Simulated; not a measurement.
# Sb4V2, PBEsol: a self-consistent calculation at fixed positions

Program: an electronic-structure code (development build), plane waves with its own PAW datasets. The cell is strained, with displaced atoms. It was generated, and needn't be a real material.

## Input

Lengths are in Å, energies in eV and positions fractional. Keys for the starting density, mixing and convergence are left out.

```yaml
crystal:
  lattice:
    - [-3.403507, 3.159478, 2.875784]
    - [3.257813, -3.421069, 3.01054]
    - [3.43923, 3.456791, -3.179941]
  atoms:
    - { symbol: Sb, position: [0.726185, 0.150841, 0.83372] }
    - { symbol: Sb, position: [0.134587, 0.348579, 0.476268] }
    - { symbol: Sb, position: [0.306209, 0.778957, 0.131743] }
    - { symbol: Sb, position: [0.861428, 0.706223, 0.503779] }
    - { symbol: V, position: [0.280024, 0.293181, 0.007106] }
    - { symbol: V, position: [0.813285, 0.762459, 0.025169] }
kpoints:
  mp_grid: { grid: [4, 4, 4], shift: [0.0, 0.5, 0.5] }
magnetization:
  spin_polarized: false
scf:
  occupations: { method: gaussian, width: 0.0707 }
  lower_state_search: "off"
hamiltonian:
  pseudopotentials: { kind: paw }
  xc: pbesol
basis:
  ecutwfc: 420
```

## Result

- Free energy: -31401.8166 eV per cell, -5233.6361 eV per atom (its zero depends on the PAW datasets)
- Energy extrapolated to zero smearing: -31401.8095 eV per cell
- Valence electrons: 86
- k-points at the start of the run: 32
- Spin: not polarised

Electrons near each atom are the smooth valence density's integral over a sphere (radii in Å: Sb 1.40, V 1.40). The spheres may overlap, only waves up to 11 Å⁻¹ are summed, and the values aren't ionic charges.

| Atom | Electrons |
|---|---|
| Sb 1 | 13.20 |
| Sb 2 | 13.08 |
| Sb 3 | 13.25 |
| Sb 4 | 13.15 |
| V 5 | 12.28 |
| V 6 | 12.15 |

Long-wave Fourier components of the smooth valence density, as its integral over the cell times exp(-iG·r), in electrons:

| h k l | d, Å | Re | Im |
|---|---|---|---|
| 0 0 1 | 4.715 | 11.6 | -2.14 |
| 1 -1 0 | 4.680 | 7.87 | 6.60 |
| 0 1 -1 | 4.592 | -3.53 | -3.84 |
| 1 0 -1 | 4.521 | 1.80 | -2.55 |
| 0 1 0 | 4.305 | -2.93 | 3.92 |
| 1 0 0 | 4.199 | 11.1 | 0.09 |
| 1 -1 -1 | 3.345 | 0.54 | 2.46 |
| 1 -1 1 | 3.298 | -2.30 | -2.33 |
| 1 1 -1 | 2.931 | 18.1 | 2.35 |
| 0 1 -2 | 2.764 | -29.0 | 2.61 |
| 1 0 -2 | 2.762 | 23.9 | -6.16 |
| 1 -2 1 | 2.699 | 14.7 | 4.24 |
| 2 -1 -1 | 2.656 | -21.9 | 2.70 |
| 1 -2 0 | 2.649 | -26.5 | -1.51 |

This state isn't known to be the ground state.
